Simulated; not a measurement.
# SePb2, r2SCAN: a self-consistent calculation at fixed positions

Program: an electronic-structure code (development build), plane waves with its own PAW datasets. The cell is a known structure type with other elements put in, at an estimated volume. It was generated, and needn't be a real material.

## Input

Lengths are in Å, energies in eV and positions fractional. Keys for the starting density, mixing and convergence are left out.

```yaml
crystal:
  lattice:
    - [0.0, 3.737864, 3.737864]
    - [3.737864, 0.0, 3.737864]
    - [3.737864, 3.737864, 0.0]
  atoms:
    - { symbol: Se, position: [0.0, 0.0, 0.0] }
    - { symbol: Pb, position: [0.25, 0.25, 0.25] }
    - { symbol: Pb, position: [0.75, 0.75, 0.75] }
kpoints:
  mp_grid: { grid: [4, 4, 4], shift: [0.0, 0.0, 0.0] }
magnetization:
  spin_polarized: false
scf:
  occupations: { method: fermi_dirac }
  lower_state_search: "off"
hamiltonian:
  pseudopotentials: { kind: paw }
  xc: r2scan
basis:
  ecutwfc: 500
```

## Result

- Free energy: -29319.7540 eV per cell, -9773.2513 eV per atom (its zero depends on the PAW datasets)
- Energy extrapolated to zero smearing: -29319.7203 eV per cell
- Valence electrons: 44
- k-points at the start of the run: 8
- Spin: not polarised

Electrons near each atom are the smooth valence density's integral over a sphere (radii in Å: Se 1.40, Pb 1.40). The spheres may overlap, only waves up to 11 Å⁻¹ are summed, and the values aren't ionic charges.

| Atom | Electrons |
|---|---|
| Se 1 | 14.86 |
| Pb 2 | 11.87 |
| Pb 3 | 11.87 |

Long-wave Fourier components of the smooth valence density, as its integral over the cell times exp(-iG·r), in electrons:

| h k l | d, Å | Re | Im |
|---|---|---|---|
| 0 0 1 | 4.316 | 13.1 | 0.00 |
| 0 1 0 | 4.316 | 13.1 | 0.00 |
| 1 0 0 | 4.316 | 13.1 | 0.00 |
| 1 1 1 | 4.316 | 13.1 | 0.00 |
| 0 1 1 | 3.738 | -5.75 | 0.00 |
| 1 0 1 | 3.738 | -5.75 | 0.00 |
| 1 1 0 | 3.738 | -5.75 | 0.00 |
| 0 1 -1 | 2.643 | 22.8 | 0.00 |
| 1 0 -1 | 2.643 | 22.8 | 0.00 |
| 1 1 2 | 2.643 | 22.8 | 0.00 |
| 1 2 1 | 2.643 | 22.8 | 0.00 |
| 1 -1 0 | 2.643 | 22.8 | 0.00 |
| 2 1 1 | 2.643 | 22.8 | 0.00 |
| 0 1 2 | 2.254 | 8.63 | 0.00 |

This state isn't known to be the ground state.
